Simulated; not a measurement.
# Si2Os2Ho, PBE +U: a self-consistent calculation at fixed positions

Program: an electronic-structure code (development build), plane waves with its own PAW datasets. The cell matches entry 1538240 of the Crystallography Open Database, at 0.982 times its volume per atom.

## Input

Lengths are in Å, energies in eV and positions fractional. Keys for the starting density, mixing and convergence are left out.

```yaml
crystal:
  lattice:
    - [-2.04977651, 2.04977651, 4.80401307]
    - [2.04977651, -2.04977651, 4.80401307]
    - [2.04977651, 2.04977651, -4.80401307]
  atoms:
    - { symbol: Si, position: [0.381, 0.381, 0.0] }
    - { symbol: Si, position: [0.619, 0.619, 0.0] }
    - { symbol: Os, position: [0.75, 0.25, 0.5], spin: 2.0 }
    - { symbol: Os, position: [0.25, 0.75, 0.5], spin: 2.0 }
    - { symbol: Ho, position: [0.0, 0.0, 0.0], spin: 4.0 }
kpoints:
  mp_grid: { grid: [5, 5, 6], shift: [0.0, 0.0, 0.5] }
magnetization:
  spin_polarized: true
scf:
  occupations: { method: fermi_dirac }
hamiltonian:
  pseudopotentials: { kind: paw }
  xc: pbe
  hubbard:
    projectors: all-electron-ortho-atomic
    sites: [{ species: Ho, l: f, u: 3.17, j: 0.93 }]
basis:
  ecutwfc: 420
```

## Result

- Free energy: -35364.0944 eV per cell, -7072.8189 eV per atom (its zero depends on the PAW datasets)
- Energy extrapolated to zero smearing: -35364.0435 eV per cell
- Valence electrons: 61
- k-points at the start of the run: 45
- Spin: collinear
- Total spin moment of the cell: about 4.0 μB

Electrons near each atom are the smooth valence density's integral over a sphere (radii in Å: Si 1.40, Os 1.40, Ho 1.40). The spheres may overlap, only waves up to 11 Å⁻¹ are summed, and the values aren't ionic charges. The spin moments are the program's own, from other spheres that don't overlap.

| Atom | Electrons | Spin moment, μB |
|---|---|---|
| Si 1 | 4.22 | 0.00 |
| Si 2 | 4.22 | 0.00 |
| Os 3 | 15.16 | 0.00 |
| Os 4 | 15.16 | 0.00 |
| Ho 5 | 18.82 | 3.98 |

Eigenvalues of the Hubbard occupation matrices (spin up; spin down):

- Ho 5 4f: 1.00 1.00 1.00 1.00 1.00 1.00 1.00; 0.01 0.01 0.03 0.03 1.00 1.00 1.00

Long-wave Fourier components of the smooth valence density, as its integral over the cell times exp(-iG·r), in electrons:

| h k l | d, Å | Re | Im |
|---|---|---|---|
| 1 1 -1 | 4.804 | -7.97 | 0.00 |
| 0 1 0 | 3.771 | 12.7 | 0.00 |
| 0 1 -1 | 3.771 | 12.7 | 0.00 |
| 1 0 0 | 3.771 | 12.7 | 0.00 |
| 1 0 -1 | 3.771 | 12.7 | 0.00 |
| 0 0 1 | 2.899 | -2.51 | 0.00 |
| 1 -1 0 | 2.899 | -2.51 | 0.00 |
| 1 2 -2 | 2.524 | 12.4 | 0.00 |
| 1 2 -1 | 2.524 | 12.4 | 0.00 |
| 2 1 -2 | 2.524 | 12.4 | 0.00 |
| 2 1 -1 | 2.524 | 12.4 | 0.00 |
| 0 2 -1 | 2.482 | 26.0 | 0.00 |
| 1 1 0 | 2.482 | 26.0 | 0.00 |
| 1 1 -2 | 2.482 | 26.0 | 0.00 |

This state isn't known to be the ground state. An open f shell has many self-consistent states, and a run often ends in a higher one.
